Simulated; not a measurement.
# Mg4V4O11, a composed functional +U: a self-consistent calculation at fixed positions

Program: an electronic-structure code (development build), plane waves with its own PAW datasets. The cell is a crystal's, with a point defect. It was generated, and needn't be a real material.

## Input

Lengths are in Å, energies in eV and positions fractional. Keys for the starting density, mixing and convergence are left out.

```yaml
crystal:
  lattice:
    - [7.891012, 5.007306, 0.026415]
    - [2.653328, -5.043366, -0.006794]
    - [-0.009899, -0.012343, -5.308324]
  atoms:
    - { symbol: Mg, position: [0.207408, 0.361856, 0.987328] }
    - { symbol: Mg, position: [0.722281, 0.854623, 0.99192] }
    - { symbol: Mg, position: [0.282018, 0.1247, 0.50908] }
    - { symbol: Mg, position: [0.782536, 0.640971, 0.4967] }
    - { symbol: V, position: [0.046365, 0.894394, 0.990201], spin: 2.0 }
    - { symbol: V, position: [0.522523, 0.416085, 0.996173], spin: 2.0 }
    - { symbol: V, position: [0.474364, 0.572311, 0.510718], spin: 2.0 }
    - { symbol: V, position: [0.959136, 0.102122, 0.504321], spin: 2.0 }
    - { symbol: O, position: [0.121666, 0.134656, 0.756506] }
    - { symbol: O, position: [0.618697, 0.656413, 0.75322] }
    - { symbol: O, position: [0.385888, 0.409726, 0.229491] }
    - { symbol: O, position: [0.861185, 0.881984, 0.250164] }
    - { symbol: O, position: [0.376731, 0.406964, 0.728899] }
    - { symbol: O, position: [0.868639, 0.900754, 0.755797] }
    - { symbol: O, position: [0.135527, 0.102817, 0.237854] }
    - { symbol: O, position: [0.6305, 0.602159, 0.23149] }
    - { symbol: O, position: [0.135181, 0.635725, 0.975095] }
    - { symbol: O, position: [0.618455, 0.160178, 0.964832] }
    - { symbol: O, position: [0.87615, 0.3545, 0.468249] }
kpoints:
  mp_grid: { grid: [2, 3, 4], shift: [0.5, 0.0, 0.5] }
magnetization:
  spin_polarized: true
scf:
  occupations: { method: fermi_dirac }
hamiltonian:
  pseudopotentials: { kind: paw }
  xc: { exchange: { rpbe: 0.77, slater: 0.23 }, correlation: lda }
  hubbard:
    projectors: all-electron-ortho-atomic
    sites: [{ species: V, l: d, u_eff: 5.25 }]
basis:
  ecutwfc: 420
```

## Result

- Free energy: -25704.9339 eV per cell, -1352.8913 eV per atom (its zero depends on the PAW datasets)
- Energy extrapolated to zero smearing: -25704.8780 eV per cell
- Valence electrons: 158
- k-points at the start of the run: 12
- Spin: collinear
- Total spin moment of the cell: about 5.3 μB

Electrons near each atom are the smooth valence density's integral over a sphere (radii in Å: Mg 1.40, V 1.40, O 0.95). The spheres may overlap, only waves up to 11 Å⁻¹ are summed, and the values aren't ionic charges. The spin moments are the program's own, from other spheres that don't overlap.

| Atom | Electrons | Spin moment, μB |
|---|---|---|
| Mg 1 | 10.29 | 0.00 |
| Mg 2 | 10.30 | 0.00 |
| Mg 3 | 9.30 | -0.01 |
| Mg 4 | 9.82 | 0.00 |
| V 5 | 13.03 | 1.25 |
| V 6 | 13.58 | 0.83 |
| V 7 | 13.23 | 1.23 |
| V 8 | 13.11 | 0.81 |
| O 9 | 5.86 | -0.02 |
| O 10 | 5.85 | -0.01 |
| O 11 | 5.88 | -0.01 |
| O 12 | 5.79 | -0.03 |
| O 13 | 5.93 | -0.02 |
| O 14 | 5.83 | -0.03 |
| O 15 | 5.80 | -0.03 |
| O 16 | 5.83 | -0.03 |
| O 17 | 5.80 | -0.10 |
| O 18 | 5.66 | -0.12 |
| O 19 | 5.75 | -0.10 |

Long-wave Fourier components of the smooth valence density, as the integral over the cell of the density times exp(-iG·r), in electrons:

| h k l | d, Å | Re | Im |
|---|---|---|---|
| 1 0 0 | 9.315 | 3.07 | 4.03 |
| 0 1 0 | 5.680 | -5.91 | -3.20 |
| 0 0 1 | 5.308 | 7.35 | 4.34 |
| 1 -1 0 | 5.034 | 77.4 | 1.53 |
| 1 1 0 | 4.684 | 14.9 | 5.02 |
| 2 0 0 | 4.657 | 5.83 | -6.56 |
| 1 0 -1 | 4.623 | -5.45 | -5.58 |
| 1 0 1 | 4.601 | -1.48 | -7.08 |
| 0 1 1 | 3.882 | 1.81 | 7.94 |
| 0 1 -1 | 3.874 | 2.12 | 4.23 |
| 2 -1 0 | 3.754 | -10.4 | 0.29 |
| 1 -1 -1 | 3.661 | 0.39 | -4.65 |
| 1 -1 1 | 3.644 | -8.08 | -2.69 |
| 1 1 -1 | 3.514 | 3.35 | 41.2 |

A later search on this cell and these settings reached a lower state, so the state above isn't the ground state.
